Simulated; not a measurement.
# PdGd2Si4In6, r2SCAN: a self-consistent calculation at fixed positions

Program: an electronic-structure code (development build), plane waves with its own PAW datasets. The cell is a known structure type with other elements put in, at an estimated volume. It was generated, and needn't be a real material.

## Input

Lengths are in Å, energies in eV and positions fractional. Keys for the starting density, mixing and convergence are left out.

```yaml
crystal:
  lattice:
    - [4.49752813, 0.0, 0.0]
    - [-2.24876407, 3.8949738, 0.0]
    - [-2.24876407, 1.29832493, 18.16757187]
  atoms:
    - { symbol: Pd, position: [0.0, 0.0, 0.0] }
    - { symbol: Gd, position: [0.43407, 0.56593, 0.30231] }
    - { symbol: Gd, position: [0.56593, 0.43407, 0.69769] }
    - { symbol: Si, position: [0.13538, 0.86462, 0.40614] }
    - { symbol: Si, position: [0.86462, 0.13538, 0.59386] }
    - { symbol: Si, position: [0.73343, 0.26657, 0.20019] }
    - { symbol: Si, position: [0.26657, 0.73343, 0.79981] }
    - { symbol: In, position: [0.81469, 0.18531, 0.44397] }
    - { symbol: In, position: [0.18531, 0.81469, 0.55603] }
    - { symbol: In, position: [0.68268, 0.31732, 0.04794] }
    - { symbol: In, position: [0.31732, 0.68268, 0.95206] }
    - { symbol: In, position: [0.05126, 0.94874, 0.15378] }
    - { symbol: In, position: [0.94874, 0.05126, 0.84622] }
  symmetry: { detect: false, time_reversal: true }
kpoints:
  mp_grid: { grid: [5, 5, 1], shift: [0.0, 0.0, 0.5] }
magnetization:
  spin_polarized: false
scf:
  occupations: { method: gaussian, width: 0.0234 }
  lower_state_search: standard
hamiltonian:
  pseudopotentials: { kind: paw }
  xc: r2scan
basis:
  ecutwfc: 500
```

## Result

- Free energy: -61893.4660 eV per cell, -4761.0358 eV per atom (its zero depends on the PAW datasets)
- Valence electrons: 148
- Spin: not polarised

Electrons near each atom are the smooth valence density's integral over a sphere (radii in Å: Pd 1.40, Gd 1.40, Si 1.40, In 1.40). The spheres may overlap, only waves up to 11 Å⁻¹ are summed, and the values aren't ionic charges.

| Atom | Electrons |
|---|---|
| Pd 1 | 17.49 |
| Gd 2 | 15.76 |
| Gd 3 | 15.76 |
| Si 4 | 3.30 |
| Si 5 | 3.30 |
| Si 6 | 3.24 |
| Si 7 | 3.24 |
| In 8 | 11.53 |
| In 9 | 11.53 |
| In 10 | 11.51 |
| In 11 | 11.51 |
| In 12 | 11.49 |
| In 13 | 11.49 |

Long-wave Fourier components of the smooth valence density, as its integral over the cell times exp(-iG·r), in electrons:

| h k l | d, Å | Re | Im |
|---|---|---|---|
| 0 0 1 | 18.168 | 17.2 | 0.00 |
| 0 0 2 | 9.084 | 17.5 | 0.00 |
| 0 0 3 | 6.056 | 19.3 | 0.00 |
| 0 0 4 | 4.542 | 15.3 | 0.00 |
| 0 1 0 | 3.885 | 10.0 | 0.00 |
| 1 -1 -1 | 3.885 | 9.98 | 0.00 |
| 1 0 0 | 3.885 | 10.0 | 0.00 |
| 0 1 1 | 3.856 | 16.5 | 0.00 |
| 1 -1 0 | 3.856 | 16.5 | 0.00 |
| 1 0 -1 | 3.856 | 16.5 | 0.00 |
| 0 1 -1 | 3.745 | 13.1 | 0.00 |
| 1 -1 -2 | 3.745 | 13.1 | 0.00 |
| 1 0 1 | 3.745 | 13.1 | 0.00 |
| 0 1 2 | 3.668 | 21.8 | 0.00 |

This state isn't known to be the ground state.
